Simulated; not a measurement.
# Ba3MgV2O9, PBE: a self-consistent calculation at fixed positions

Program: an electronic-structure code (development build), plane waves with its own PAW datasets. The cell is a known structure type with other elements put in, then strained and with its atoms displaced. It was generated, and needn't be a real material.

## Input

Lengths are in Å, energies in eV and positions fractional. Keys for the starting density, mixing and convergence are left out.

```yaml
crystal:
  lattice:
    - [5.621911, -0.023821, 0.018227]
    - [-2.83158, 4.85289, -0.012489]
    - [0.022394, -0.004789, 6.896642]
  atoms:
    - { symbol: Ba, position: [0.338335, 0.678346, 0.650024] }
    - { symbol: Ba, position: [0.678429, 0.322742, 0.348763] }
    - { symbol: Ba, position: [0.971287, 0.972192, 0.015579] }
    - { symbol: Mg, position: [0.98469, 0.997642, 0.516776] }
    - { symbol: V, position: [0.34323, 0.682582, 0.182786] }
    - { symbol: V, position: [0.635075, 0.330235, 0.81951] }
    - { symbol: O, position: [0.478578, 0.994394, 0.998807] }
    - { symbol: O, position: [0.035877, 0.537086, 0.983276] }
    - { symbol: O, position: [0.496513, 0.478965, 0.01388] }
    - { symbol: O, position: [0.170509, 0.306992, 0.335347] }
    - { symbol: O, position: [0.662565, 0.84803, 0.31589] }
    - { symbol: O, position: [0.157945, 0.80303, 0.316913] }
    - { symbol: O, position: [0.325026, 0.159453, 0.688053] }
    - { symbol: O, position: [0.822594, 0.661949, 0.671649] }
    - { symbol: O, position: [0.799268, 0.142168, 0.64408] }
kpoints:
  mp_grid: { grid: [4, 4, 3], shift: [0.0, 0.5, 0.0] }
magnetization:
  spin_polarized: false
scf:
  occupations: { method: fermi_dirac }
  lower_state_search: "off"
hamiltonian:
  pseudopotentials: { kind: paw }
  xc: pbe
basis:
  ecutwfc: 420
```

## Result

- Free energy: -30720.0425 eV per cell, -2048.0028 eV per atom (its zero depends on the PAW datasets)
- Energy extrapolated to zero smearing: -30720.0401 eV per cell
- Valence electrons: 120
- k-points at the start of the run: 24
- Spin: not polarised

Electrons near each atom are the smooth valence density's integral over a sphere (radii in Å: Ba 1.40, Mg 1.40, V 1.40, O 0.95). The spheres may overlap, only waves up to 11 Å⁻¹ are summed, and the values aren't ionic charges.

| Atom | Electrons |
|---|---|
| Ba 1 | 7.47 |
| Ba 2 | 7.48 |
| Ba 3 | 7.48 |
| Mg 4 | 10.30 |
| V 5 | 13.44 |
| V 6 | 13.17 |
| O 7 | 5.65 |
| O 8 | 5.61 |
| O 9 | 5.65 |
| O 10 | 5.65 |
| O 11 | 5.74 |
| O 12 | 5.72 |
| O 13 | 5.72 |
| O 14 | 5.70 |
| O 15 | 5.71 |

Long-wave Fourier components of the smooth valence density, as its integral over the cell times exp(-iG·r), in electrons:

| h k l | d, Å | Re | Im |
|---|---|---|---|
| 0 0 1 | 6.896 | 0.40 | -0.32 |
| 1 -1 0 | 4.880 | -2.14 | -0.89 |
| 1 0 0 | 4.844 | -5.27 | -0.10 |
| 0 1 0 | 4.841 | 0.97 | 2.54 |
| 1 -1 1 | 3.995 | 7.61 | -1.63 |
| 1 0 1 | 3.973 | -26.2 | -4.51 |
| 1 -1 -1 | 3.972 | -26.6 | -5.70 |
| 0 1 -1 | 3.965 | -26.5 | 2.63 |
| 0 1 1 | 3.960 | 3.94 | 2.17 |
| 1 0 -1 | 3.955 | 1.54 | -2.20 |
| 0 0 2 | 3.448 | -4.52 | -2.78 |
| 1 -1 2 | 2.825 | 17.9 | -0.39 |
| 1 0 2 | 2.816 | 5.48 | 0.88 |
| 2 -1 0 | 2.811 | 17.9 | 4.08 |

This state isn't known to be the ground state.
